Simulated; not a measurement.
# C4O8, r2SCAN: a self-consistent calculation at fixed positions

Program: an electronic-structure code (development build), plane waves with its own PAW datasets. The cell is strained, with displaced atoms. It was generated, and needn't be a real material.

## Input

Lengths are in Å, energies in eV and positions fractional. Keys for the starting density, mixing and convergence are left out.

```yaml
crystal:
  lattice:
    - [5.57583011, -0.05502661, -0.05382214]
    - [-0.05502661, 5.59363793, 0.04699476]
    - [-0.05382214, 0.04699476, 5.47857551]
  atoms:
    - { symbol: C, position: [0.99590676, 0.00776264, 0.99272941] }
    - { symbol: C, position: [0.49910924, 0.99432163, 0.48779152] }
    - { symbol: C, position: [0.50218403, 0.49491695, 0.003135] }
    - { symbol: C, position: [0.0060932, 0.50105612, 0.4971715] }
    - { symbol: O, position: [0.10300884, 0.10772049, 0.10921899] }
    - { symbol: O, position: [0.38649658, 0.88772706, 0.61040595] }
    - { symbol: O, position: [0.60953252, 0.37973507, 0.89094873] }
    - { symbol: O, position: [0.8885533, 0.61492728, 0.38007596] }
    - { symbol: O, position: [0.88929109, 0.88317376, 0.89284166] }
    - { symbol: O, position: [0.6103999, 0.11025582, 0.39857821] }
    - { symbol: O, position: [0.39446776, 0.60116134, 0.09648704] }
    - { symbol: O, position: [0.10856941, 0.38623468, 0.60241027] }
kpoints:
  mp_grid: { grid: [3, 3, 4], shift: [0.5, 0.0, 0.5] }
magnetization:
  spin_polarized: false
scf:
  occupations: { method: cold, width: 0.0588 }
  lower_state_search: "off"
hamiltonian:
  pseudopotentials: { kind: paw }
  xc: r2scan
basis:
  ecutwfc: 500
```

## Result

- Free energy: -5543.3934 eV per cell, -461.9495 eV per atom (its zero depends on the PAW datasets)
- Energy extrapolated to zero smearing: -5543.3934 eV per cell
- Valence electrons: 64
- k-points at the start of the run: 18
- Spin: not polarised

Electrons near each atom are the smooth valence density's integral over a sphere (radii in Å: C 1.06, O 0.95). The spheres may overlap, only waves up to 11 Å⁻¹ are summed, and the values aren't ionic charges.

| Atom | Electrons |
|---|---|
| C 1 | 7.39 |
| C 2 | 7.29 |
| C 3 | 7.33 |
| C 4 | 7.08 |
| O 5 | 6.34 |
| O 6 | 6.21 |
| O 7 | 6.21 |
| O 8 | 6.17 |
| O 9 | 6.28 |
| O 10 | 6.37 |
| O 11 | 6.39 |
| O 12 | 6.33 |

Long-wave Fourier components of the smooth valence density, as its integral over the cell times exp(-iG·r), in electrons:

| h k l | d, Å | Re | Im |
|---|---|---|---|
| 0 1 0 | 5.592 | 0.09 | -0.27 |
| 1 0 0 | 5.574 | 0.11 | 0.34 |
| 0 0 1 | 5.477 | 0.29 | -0.09 |
| 1 -1 0 | 3.987 | 0.38 | -0.10 |
| 0 1 1 | 3.946 | -0.45 | 0.24 |
| 1 0 -1 | 3.945 | -0.45 | 0.98 |
| 1 1 0 | 3.910 | 0.28 | 0.50 |
| 0 1 -1 | 3.881 | -0.53 | -0.41 |
| 1 0 1 | 3.870 | 0.37 | -0.07 |
| 1 -1 -1 | 3.264 | 26.2 | 0.04 |
| 1 1 -1 | 3.185 | 25.6 | -0.29 |
| 1 -1 1 | 3.185 | 25.5 | -0.61 |
| 1 1 1 | 3.180 | 25.5 | 1.04 |
| 0 2 0 | 2.796 | 13.0 | 0.33 |

This state isn't known to be the ground state.
